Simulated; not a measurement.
# HoAs, a composed functional: a self-consistent calculation at fixed positions

Program: an electronic-structure code (development build), plane waves with its own PAW datasets. The cell is a known structure type with other elements put in, at an estimated volume. It was generated, and needn't be a real material.

## Input

Lengths are in Å, energies in eV and positions fractional. Keys for the starting density, mixing and convergence are left out.

```yaml
crystal:
  lattice:
    - [0.0, 2.897944, 2.897944]
    - [2.897944, 0.0, 2.897944]
    - [2.897944, 2.897944, 0.0]
  atoms:
    - { symbol: Ho, position: [0.0, 0.0, 0.0] }
    - { symbol: As, position: [0.5, 0.5, 0.5] }
kpoints:
  mp_grid: { grid: [3, 3, 3], shift: [0, 0, 0] }
magnetization:
  spin_polarized: false
scf:
  occupations: { method: fermi_dirac }
hamiltonian:
  pseudopotentials: { kind: paw }
  xc:
    exchange: hjs_pbesol
    correlation: pbesol
    exx: { coeff: 0.295, omega: 0.219 }
basis:
  ecutwfc: 420
```

## Result

The hybrid ran on the mesh above. Its free energy and density were then corrected to a 5×5×5 mesh, by adding the change that a PBEsol run showed between the two meshes.

- Free energy: -16069.7140 eV per cell, -8034.8570 eV per atom (its zero depends on the PAW datasets)
- Valence electrons: 36
- Spin: not polarised

Electrons near each atom are the smooth valence density's integral over a sphere (radii in Å: Ho 1.40, As 1.40). The spheres may overlap, only waves up to 11 Å⁻¹ are summed, and the values aren't ionic charges.

| Atom | Electrons |
|---|---|
| Ho 1 | 18.70 |
| As 2 | 14.26 |

Long-wave Fourier components of the smooth valence density, as its integral over the cell times exp(-iG·r), in electrons:

| h k l | d, Å | Re | Im |
|---|---|---|---|
| 0 0 1 | 3.346 | 3.49 | 0.00 |
| 0 1 0 | 3.346 | 3.49 | 0.00 |
| 1 0 0 | 3.346 | 3.49 | 0.00 |
| 1 1 1 | 3.346 | 3.49 | 0.00 |
| 0 1 1 | 2.898 | 23.0 | 0.00 |
| 1 0 1 | 2.898 | 22.9 | 0.00 |
| 1 1 0 | 2.898 | 22.9 | 0.00 |
| 0 1 -1 | 2.049 | 16.8 | 0.00 |
| 1 0 -1 | 2.049 | 16.8 | 0.00 |
| 1 1 2 | 2.049 | 16.8 | 0.00 |
| 1 2 1 | 2.049 | 16.8 | 0.00 |
| 1 -1 0 | 2.049 | 16.8 | 0.00 |
| 2 1 1 | 2.049 | 16.8 | 0.00 |
| 0 1 2 | 1.748 | 1.68 | 0.00 |

A later search on this cell and these settings reached a lower state, so the state above isn't the ground state.
